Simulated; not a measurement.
# Te8Os4, a composed functional: a self-consistent calculation at fixed positions

Program: an electronic-structure code (development build), plane waves with its own PAW datasets. The cell matches entry 8104490 of the Crystallography Open Database, at 0.970 times its volume per atom.

## Input

Lengths are in Å, energies in eV and positions fractional. Keys for the starting density, mixing and convergence are left out.

```yaml
crystal:
  lattice:
    - [6.332511, 0.0, 0.0]
    - [0.0, 6.332511, 0.0]
    - [0.0, 0.0, 6.332511]
  atoms:
    - { symbol: Te, position: [0.3729, 0.3729, 0.3729] }
    - { symbol: Te, position: [0.1271, 0.6271, 0.8729] }
    - { symbol: Te, position: [0.8729, 0.1271, 0.6271] }
    - { symbol: Te, position: [0.6271, 0.8729, 0.1271] }
    - { symbol: Te, position: [0.6271, 0.6271, 0.6271] }
    - { symbol: Te, position: [0.8729, 0.3729, 0.1271] }
    - { symbol: Te, position: [0.1271, 0.8729, 0.3729] }
    - { symbol: Te, position: [0.3729, 0.1271, 0.8729] }
    - { symbol: Os, position: [0.0, 0.0, 0.0] }
    - { symbol: Os, position: [0.5, 0.0, 0.5] }
    - { symbol: Os, position: [0.5, 0.5, 0.0] }
    - { symbol: Os, position: [0.0, 0.5, 0.5] }
kpoints:
  mp_grid: { grid: [3, 3, 3], shift: [0.5, 0.5, 0.5] }
magnetization:
  spin_polarized: false
scf:
  occupations: { method: fermi_dirac, width: 0.0568 }
  lower_state_search: "off"
hamiltonian:
  pseudopotentials: { kind: paw }
  xc: { exchange: r2scan, correlation: pbe }
basis:
  ecutwfc: 500
```

## Result

- Free energy: -101539.4890 eV per cell, -8461.6241 eV per atom (its zero depends on the PAW datasets)
- Energy extrapolated to zero smearing: -101539.4890 eV per cell
- Valence electrons: 192
- k-points at the start of the run: 4
- Spin: not polarised

Electrons near each atom are the smooth valence density's integral over a sphere (radii in Å: Te 1.40, Os 1.40). The spheres may overlap, only waves up to 11 Å⁻¹ are summed, and the values aren't ionic charges.

| Atom | Electrons |
|---|---|
| Te 1 | 14.32 |
| Te 2 | 14.32 |
| Te 3 | 14.32 |
| Te 4 | 14.32 |
| Te 5 | 14.32 |
| Te 6 | 14.32 |
| Te 7 | 14.32 |
| Te 8 | 14.32 |
| Os 9 | 15.14 |
| Os 10 | 15.14 |
| Os 11 | 15.14 |
| Os 12 | 15.14 |

Long-wave Fourier components of the smooth valence density, as its integral over the cell times exp(-iG·r), in electrons:

| h k l | d, Å | Re | Im |
|---|---|---|---|
| 1 1 1 | 3.656 | 14.1 | 0.00 |
| 1 1 -1 | 3.656 | 14.1 | 0.00 |
| 1 -1 1 | 3.656 | 14.1 | 0.00 |
| 1 -1 -1 | 3.656 | 14.1 | 0.00 |
| 0 0 2 | 3.166 | 36.8 | 0.00 |
| 0 2 0 | 3.166 | 36.8 | 0.00 |
| 2 0 0 | 3.166 | 36.8 | 0.00 |
| 0 2 1 | 2.832 | 50.7 | 0.00 |
| 0 2 -1 | 2.832 | -50.7 | 0.00 |
| 1 0 2 | 2.832 | 50.7 | 0.00 |
| 1 0 -2 | 2.832 | -50.7 | 0.00 |
| 2 1 0 | 2.832 | 50.7 | 0.00 |
| 2 -1 0 | 2.832 | -50.7 | 0.00 |
| 1 1 2 | 2.585 | -32.5 | 0.00 |

This state isn't known to be the ground state.
